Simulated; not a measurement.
# O3TiSr, a composed functional: a self-consistent calculation at fixed positions

Program: an electronic-structure code (development build), plane waves with its own PAW datasets. The cell is a known structure type with other elements put in, then strained and with its atoms displaced. It was generated, and needn't be a real material.

## Input

Lengths are in Å, energies in eV and positions fractional. Keys for the starting density, mixing and convergence are left out.

```yaml
crystal:
  lattice:
    - [3.915719, -0.050621, 0.020426]
    - [-0.050621, 3.845674, -0.026766]
    - [0.020426, -0.026766, 3.936652]
  atoms:
    - { symbol: O, position: [0.512758, 0.484091, 0.976272] }
    - { symbol: O, position: [0.010465, 0.533878, 0.498843] }
    - { symbol: O, position: [0.503927, 0.028833, 0.504046] }
    - { symbol: Ti, position: [0.515514, 0.500658, 0.538717], spin: 1.0 }
    - { symbol: Sr, position: [0.023194, 0.000131, 0.046209] }
kpoints:
  mp_grid: { grid: [3, 3, 3], shift: [0, 0, 0] }
magnetization:
  spin_polarized: true
scf:
  occupations: { method: cold, width: 0.0208 }
hamiltonian:
  pseudopotentials: { kind: paw }
  xc: { exchange: pbesol, correlation: pbesol, exx: { coeff: 0.367 } }
basis:
  ecutwfc: 420
```

## Result

The hybrid ran on the mesh above. Its free energy and density were then corrected to a 5×5×5 mesh, by adding the change that a PBEsol run showed between the two meshes.

- Free energy: -7701.3522 eV per cell, -1540.2704 eV per atom (its zero depends on the PAW datasets)
- Valence electrons: 40
- k-points at the start of the run: 14
- Spin: collinear, with every site's spin moment under 0.01 μB

Electrons near each atom are the smooth valence density's integral over a sphere (radii in Å: O 0.95, Ti 1.40, Sr 1.40). The spheres may overlap, only waves up to 11 Å⁻¹ are summed, and the values aren't ionic charges.

| Atom | Electrons |
|---|---|
| O 1 | 5.84 |
| O 2 | 5.80 |
| O 3 | 5.83 |
| Ti 4 | 12.43 |
| Sr 5 | 8.05 |

Long-wave Fourier components of the smooth valence density, as its integral over the cell times exp(-iG·r), in electrons:

| h k l | d, Å | Re | Im |
|---|---|---|---|
| 0 0 1 | 3.936 | -7.70 | 1.19 |
| 1 0 0 | 3.915 | -7.57 | 0.14 |
| 0 1 0 | 3.844 | -7.49 | -0.34 |
| 1 0 1 | 2.790 | 5.78 | -4.33 |
| 1 -1 0 | 2.779 | 6.46 | -3.35 |
| 0 1 -1 | 2.769 | 6.08 | 2.77 |
| 1 0 -1 | 2.762 | 6.48 | 2.90 |
| 0 1 1 | 2.732 | 6.15 | -3.86 |
| 1 1 0 | 2.708 | 6.47 | 0.89 |
| 1 -1 1 | 2.289 | 8.39 | 1.51 |
| 1 -1 -1 | 2.252 | 7.99 | -0.40 |
| 1 1 -1 | 2.234 | 7.92 | -2.47 |
| 1 1 1 | 2.228 | 7.88 | -0.55 |
| 0 0 2 | 1.968 | 14.7 | -2.52 |

This state isn't known to be the ground state.
